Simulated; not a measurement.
# Se2H4, a composed functional: a self-consistent calculation at fixed positions

Program: an electronic-structure code (development build), plane waves with its own PAW datasets. The cell is a crystal's, with a point defect. It was generated, and needn't be a real material.

## Input

Lengths are in Å, energies in eV and positions fractional. Keys for the starting density, mixing and convergence are left out.

```yaml
crystal:
  lattice:
    - [-2.945096, 0.009745, 3.022091]
    - [3.134414, 0.08054, 3.211409]
    - [0.070795, 6.030567, 0.090285]
  atoms:
    - { symbol: Se, position: [0.978093, 0.96366, 0.973268] }
    - { symbol: H, position: [0.538218, 0.508004, 0.492999] }
    - { symbol: H, position: [0.993642, 0.544331, 0.255576] }
    - { symbol: H, position: [0.521844, 0.979587, 0.772235] }
    - { symbol: Se, position: [0.023696, 0.502368, 0.76075] }
    - { symbol: H, position: [0.506768, 0.986741, 0.225503] }
kpoints:
  mp_grid: { grid: [4, 4, 3], shift: [0.0, 0.0, 0.5] }
magnetization:
  spin_polarized: false
scf:
  occupations: { method: gaussian, width: 0.2616 }
  lower_state_search: "off"
hamiltonian:
  pseudopotentials: { kind: paw }
  xc: { exchange: { slater: 0.26, b88: 0.74 }, correlation: vwn5 }
basis:
  ecutwfc: 420
```

## Result

- Free energy: -11023.9720 eV per cell, -1837.3287 eV per atom (its zero depends on the PAW datasets)
- Energy extrapolated to zero smearing: -11023.9153 eV per cell
- Valence electrons: 36
- k-points at the start of the run: 26
- Spin: not polarised

Electrons near each atom are the smooth valence density's integral over a sphere (radii in Å: Se 1.40, H 0.66). The spheres may overlap, only waves up to 11 Å⁻¹ are summed, and the values aren't ionic charges.

| Atom | Electrons |
|---|---|
| Se 1 | 14.63 |
| H 2 | 0.42 |
| H 3 | 0.45 |
| H 4 | 0.47 |
| Se 5 | 14.69 |
| H 6 | 0.46 |

Long-wave Fourier components of the smooth valence density, as the integral over the cell of the density times exp(-iG·r), in electrons:

| h k l | d, Å | Re | Im |
|---|---|---|---|
| 0 0 1 | 6.027 | 14.3 | 15.6 |
| 0 1 0 | 4.484 | -0.36 | 3.60 |
| 1 0 0 | 4.218 | 23.7 | 0.23 |
| 0 1 1 | 3.663 | 11.2 | -6.74 |
| 0 1 -1 | 3.536 | 11.9 | 11.8 |
| 1 0 1 | 3.462 | 14.0 | 14.1 |
| 1 0 -1 | 3.450 | 11.1 | -11.5 |
| 1 1 0 | 3.111 | -1.95 | 5.74 |
| 1 -1 0 | 3.035 | -1.23 | 0.39 |
| 0 0 2 | 3.014 | -1.78 | 5.14 |
| 1 1 1 | 2.797 | 5.89 | -4.11 |
| 1 -1 -1 | 2.735 | 10.0 | 7.19 |
| 1 1 -1 | 2.733 | 10.1 | 11.7 |
| 1 -1 1 | 2.687 | 7.05 | -8.38 |

This state isn't known to be the ground state.
